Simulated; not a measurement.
# Ga4Pd4Ca4, BLYP: a self-consistent calculation at fixed positions

Program: an electronic-structure code (development build), plane waves with its own PAW datasets. The cell is a known structure type with other elements put in, then strained and with its atoms displaced. It was generated, and needn't be a real material.

## Input

Lengths are in Å, energies in eV and positions fractional. Keys for the starting density, mixing and convergence are left out.

```yaml
crystal:
  lattice:
    - [7.260577, 0.022845, 0.016772]
    - [0.014249, 4.523684, 0.001177]
    - [0.017811, 0.002004, 7.642952]
  atoms:
    - { symbol: Ga, position: [0.180583, 0.24453, 0.083091] }
    - { symbol: Ga, position: [0.327484, 0.780864, 0.568954] }
    - { symbol: Ga, position: [0.621067, 0.286132, 0.394479] }
    - { symbol: Ga, position: [0.78114, 0.706384, 0.897588] }
    - { symbol: Pd, position: [0.262378, 0.268671, 0.387907] }
    - { symbol: Pd, position: [0.225493, 0.682903, 0.905727] }
    - { symbol: Pd, position: [0.796114, 0.243726, 0.130431] }
    - { symbol: Pd, position: [0.683518, 0.747664, 0.6017] }
    - { symbol: Ca, position: [0.965204, 0.285094, 0.677089] }
    - { symbol: Ca, position: [0.488047, 0.806498, 0.194177] }
    - { symbol: Ca, position: [0.510905, 0.245934, 0.803467] }
    - { symbol: Ca, position: [0.035112, 0.765112, 0.302752] }
kpoints:
  mp_grid: { grid: [3, 4, 3], shift: [0.0, 0.0, 0.5] }
magnetization:
  spin_polarized: false
scf:
  occupations: { method: cold, width: 0.0488 }
  lower_state_search: "off"
hamiltonian:
  pseudopotentials: { kind: paw }
  xc: blyp
basis:
  ecutwfc: 420
```

## Result

- Free energy: -50420.1496 eV per cell, -4201.6791 eV per atom (its zero depends on the PAW datasets)
- Energy extrapolated to zero smearing: -50420.1499 eV per cell
- Valence electrons: 164
- k-points at the start of the run: 19
- Spin: not polarised

Electrons near each atom are the smooth valence density's integral over a sphere (radii in Å: Ga 1.40, Pd 1.40, Ca 1.40). The spheres may overlap, only waves up to 11 Å⁻¹ are summed, and the values aren't ionic charges.

| Atom | Electrons |
|---|---|
| Ga 1 | 12.20 |
| Ga 2 | 12.05 |
| Ga 3 | 12.15 |
| Ga 4 | 12.07 |
| Pd 5 | 17.48 |
| Pd 6 | 17.30 |
| Pd 7 | 17.30 |
| Pd 8 | 17.42 |
| Ca 9 | 8.44 |
| Ca 10 | 8.56 |
| Ca 11 | 8.53 |
| Ca 12 | 8.56 |

Long-wave Fourier components of the smooth valence density, as its integral over the cell times exp(-iG·r), in electrons:

| h k l | d, Å | Re | Im |
|---|---|---|---|
| 0 0 1 | 7.643 | -2.03 | -5.31 |
| 1 0 0 | 7.260 | -8.07 | -3.41 |
| 1 0 1 | 5.276 | 10.9 | -3.04 |
| 1 0 -1 | 5.252 | 23.0 | 4.10 |
| 0 1 0 | 4.524 | -8.53 | -1.75 |
| 0 1 1 | 3.894 | -34.7 | -7.45 |
| 0 1 -1 | 3.892 | 27.6 | 5.11 |
| 1 1 0 | 3.850 | -3.40 | -5.35 |
| 1 -1 0 | 3.829 | -3.48 | 6.33 |
| 0 0 2 | 3.821 | 7.65 | 1.18 |
| 2 0 0 | 3.630 | -42.3 | -10.1 |
| 1 1 1 | 3.443 | 9.19 | -1.39 |
| 1 1 -1 | 3.435 | 4.37 | 9.03 |
| 1 -1 1 | 3.426 | -13.5 | 5.36 |

This state isn't known to be the ground state.
